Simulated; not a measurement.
# Sb2Na6, PBE: a self-consistent calculation at fixed positions

Program: an electronic-structure code (development build), plane waves with its own PAW datasets. The cell is a known structure type with other elements put in, at an estimated volume. It was generated, and needn't be a real material.

## Input

Lengths are in Å, energies in eV and positions fractional. Keys for the starting density, mixing and convergence are left out.

```yaml
crystal:
  lattice:
    - [5.074631, 0.0, 0.0]
    - [-2.537316, 4.394761, 0.0]
    - [0.0, 0.0, 8.971443]
  atoms:
    - { symbol: Sb, position: [0.3333, 0.6667, 0.25] }
    - { symbol: Sb, position: [0.6666, 0.3333, 0.75] }
    - { symbol: Na, position: [0.0, 0.0, 0.25] }
    - { symbol: Na, position: [0.0, 0.0, 0.75] }
    - { symbol: Na, position: [0.3333, 0.6667, 0.583] }
    - { symbol: Na, position: [0.6666, 0.3333, 0.083] }
    - { symbol: Na, position: [0.3333, 0.6667, 0.917] }
    - { symbol: Na, position: [0.6667, 0.3334, 0.417] }
kpoints:
  mp_grid: { grid: [4, 4, 2], shift: [0.0, 0.0, 0.5] }
magnetization:
  spin_polarized: false
scf:
  occupations: { method: fermi_dirac }
  lower_state_search: "off"
hamiltonian:
  pseudopotentials: { kind: paw }
  xc: pbe
basis:
  ecutwfc: 420
```

## Result

- Free energy: -21890.4817 eV per cell, -2736.3102 eV per atom (its zero depends on the PAW datasets)
- Energy extrapolated to zero smearing: -21890.4815 eV per cell
- Valence electrons: 84
- k-points at the start of the run: 16
- Spin: not polarised

Electrons near each atom are the smooth valence density's integral over a sphere (radii in Å: Sb 1.40, Na 1.40). The spheres may overlap, only waves up to 11 Å⁻¹ are summed, and the values aren't ionic charges.

| Atom | Electrons |
|---|---|
| Sb 1 | 13.24 |
| Sb 2 | 13.24 |
| Na 3 | 8.40 |
| Na 4 | 8.40 |
| Na 5 | 8.32 |
| Na 6 | 8.32 |
| Na 7 | 8.32 |
| Na 8 | 8.32 |

Long-wave Fourier components of the smooth valence density, as its integral over the cell times exp(-iG·r), in electrons:

| h k l | d, Å | Re | Im |
|---|---|---|---|
| 0 0 2 | 4.486 | -23.5 | 0.00 |
| 0 1 0 | 4.395 | -11.7 | 0.00 |
| 1 -1 0 | 4.395 | -11.7 | -0.01 |
| 1 0 0 | 4.395 | -11.7 | -0.01 |
| 0 1 1 | 3.947 | 6.32 | 0.00 |
| 0 1 -1 | 3.947 | -6.31 | 0.00 |
| 1 -1 1 | 3.947 | 6.31 | 0.00 |
| 1 -1 -1 | 3.947 | -6.31 | 0.00 |
| 1 0 1 | 3.947 | -6.31 | -0.01 |
| 1 0 -1 | 3.947 | 6.30 | 0.00 |
| 0 1 2 | 3.139 | -11.2 | 0.00 |
| 0 1 -2 | 3.139 | -11.2 | 0.00 |
| 1 -1 2 | 3.139 | -11.2 | 0.00 |
| 1 -1 -2 | 3.139 | -11.2 | 0.00 |

This state isn't known to be the ground state.
